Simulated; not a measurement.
# KTe, HSE06: a self-consistent calculation at fixed positions

Program: an electronic-structure code (development build), plane waves with its own PAW datasets. The cell is a known structure type with other elements put in, at an estimated volume. It was generated, and needn't be a real material.

## Input

Lengths are in Å, energies in eV and positions fractional. Keys for the starting density, mixing and convergence are left out.

```yaml
crystal:
  lattice:
    - [0.0, 3.373338, 3.373338]
    - [3.373338, 0.0, 3.373338]
    - [3.373338, 3.373338, 0.0]
  atoms:
    - { symbol: K, position: [0.0, 0.0, 0.0] }
    - { symbol: Te, position: [0.5, 0.5, 0.5] }
kpoints:
  mp_grid: { grid: [3, 3, 3], shift: [0, 0, 0] }
magnetization:
  spin_polarized: false
scf:
  occupations: { method: gaussian, width: 0.0182 }
hamiltonian:
  pseudopotentials: { kind: paw }
  xc: hse06
basis:
  ecutwfc: 420
```

## Result

The hybrid ran on the mesh above. Its free energy and density were then corrected to a 5×5×5 mesh, by adding the change that a PBE run showed between the two meshes.

- Free energy: -8523.5482 eV per cell, -4261.7741 eV per atom (its zero depends on the PAW datasets)
- Valence electrons: 25
- k-points at the start of the run: 4
- Spin: not polarised

Electrons near each atom are the smooth valence density's integral over a sphere (radii in Å: K 1.40, Te 1.40). The spheres may overlap, only waves up to 11 Å⁻¹ are summed, and the values aren't ionic charges.

| Atom | Electrons |
|---|---|
| K 1 | 7.88 |
| Te 2 | 14.02 |

Long-wave Fourier components of the smooth valence density, as its integral over the cell times exp(-iG·r), in electrons:

| h k l | d, Å | Re | Im |
|---|---|---|---|
| 0 0 1 | 3.895 | -5.27 | 0.00 |
| 0 1 0 | 3.895 | -5.27 | 0.00 |
| 1 0 0 | 3.895 | -5.27 | 0.00 |
| 1 1 1 | 3.895 | -5.27 | 0.00 |
| 0 1 1 | 3.373 | 15.8 | 0.00 |
| 1 0 1 | 3.373 | 15.8 | 0.00 |
| 1 1 0 | 3.373 | 15.8 | 0.00 |
| 0 1 -1 | 2.385 | 11.3 | 0.00 |
| 1 0 -1 | 2.385 | 11.3 | 0.00 |
| 1 1 2 | 2.385 | 11.3 | 0.00 |
| 1 2 1 | 2.385 | 11.3 | 0.00 |
| 1 -1 0 | 2.385 | 11.3 | 0.00 |
| 2 1 1 | 2.385 | 11.3 | 0.00 |
| 0 1 2 | 2.034 | -3.04 | 0.00 |

A later search on this cell and these settings reached a state 20 meV per atom lower, so the state above isn't the ground state.
